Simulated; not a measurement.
# As2Cu8Sr, a composed functional: a self-consistent calculation at fixed positions

Program: an electronic-structure code (development build), plane waves with its own PAW datasets. The system is an isolated atom, molecule or cluster in a periodic box.

## Input

Lengths are in Å, energies in eV and positions fractional. Keys for the starting density, mixing and convergence are left out.

```yaml
crystal:
  lattice:
    - [10.993771, 0.0, 0.0]
    - [0.0, 13.662969, 0.0]
    - [0.0, 0.0, 11.849344]
  atoms:
    - { symbol: As, position: [0.618382298, 0.464890882, 0.546835452] }
    - { symbol: Cu, position: [0.482590548, 0.452280461, 0.70447821] }
    - { symbol: Cu, position: [0.501962929, 0.295666304, 0.592574136] }
    - { symbol: Cu, position: [0.597814293, 0.607835319, 0.429006584] }
    - { symbol: Cu, position: [0.433608683, 0.429176728, 0.452891196] }
    - { symbol: Cu, position: [0.427679142, 0.588029446, 0.570231163] }
    - { symbol: Cu, position: [0.618568062, 0.450933211, 0.319167654] }
    - { symbol: Cu, position: [0.674927069, 0.315587362, 0.453765314] }
    - { symbol: Cu, position: [0.541720153, 0.743705826, 0.29552179] }
    - { symbol: Sr, position: [0.681479687, 0.638493617, 0.701366686] }
    - { symbol: As, position: [0.318520313, 0.256294174, 0.498048602] }
kpoints:
  mp_grid: { grid: [1, 1, 1], shift: [0.0, 0.0, 0.0] }
magnetization:
  spin_polarized: false
scf:
  occupations: { method: gaussian, width: 0.0537 }
  lower_state_search: "off"
hamiltonian:
  pseudopotentials: { kind: paw }
  xc: { exchange: r2scan, correlation: pbesol }
basis:
  ecutwfc: 500
```

## Result

- Free energy: -66372.3345 eV per cell, -6033.8486 eV per atom (its zero depends on the PAW datasets)
- Energy extrapolated to zero smearing: -66372.3338 eV per cell
- Valence electrons: 192
- k-points at the start of the run: 1
- Spin: not polarised

Electrons near each atom are the smooth valence density's integral over a sphere (radii in Å: As 1.40, Cu 1.40, Sr 1.40). The spheres may overlap, only waves up to 11 Å⁻¹ are summed, and the values aren't ionic charges.

| Atom | Electrons |
|---|---|
| As 1 | 14.22 |
| Cu 2 | 18.30 |
| Cu 3 | 18.42 |
| Cu 4 | 18.39 |
| Cu 5 | 18.40 |
| Cu 6 | 18.24 |
| Cu 7 | 18.21 |
| Cu 8 | 18.25 |
| Cu 9 | 18.05 |
| Sr 10 | 7.93 |
| As 11 | 13.72 |

Long-wave Fourier components of the smooth valence density, as its integral over the cell times exp(-iG·r), in electrons:

| h k l | d, Å | Re | Im |
|---|---|---|---|
| 0 1 0 | 13.663 | -118 | -25.2 |
| 0 0 1 | 11.849 | -135 | -5.08 |
| 1 0 0 | 10.994 | -147 | 31.6 |
| 0 1 1 | 8.952 | 98.2 | 27.2 |
| 0 1 -1 | 8.952 | 66.4 | 39.1 |
| 1 1 0 | 8.565 | 84.2 | -13.8 |
| 1 -1 0 | 8.565 | 102 | -36.8 |
| 1 0 1 | 8.059 | 118 | -13.7 |
| 1 0 -1 | 8.059 | 82.0 | -17.4 |
| 1 1 1 | 6.942 | -94.9 | 3.27 |
| 1 1 -1 | 6.942 | -28.2 | -7.77 |
| 1 -1 1 | 6.942 | -58.1 | 43.1 |
| 1 -1 -1 | 6.942 | -78.4 | 22.8 |
| 0 2 0 | 6.832 | 4.95 | 21.2 |

This state isn't known to be the ground state.
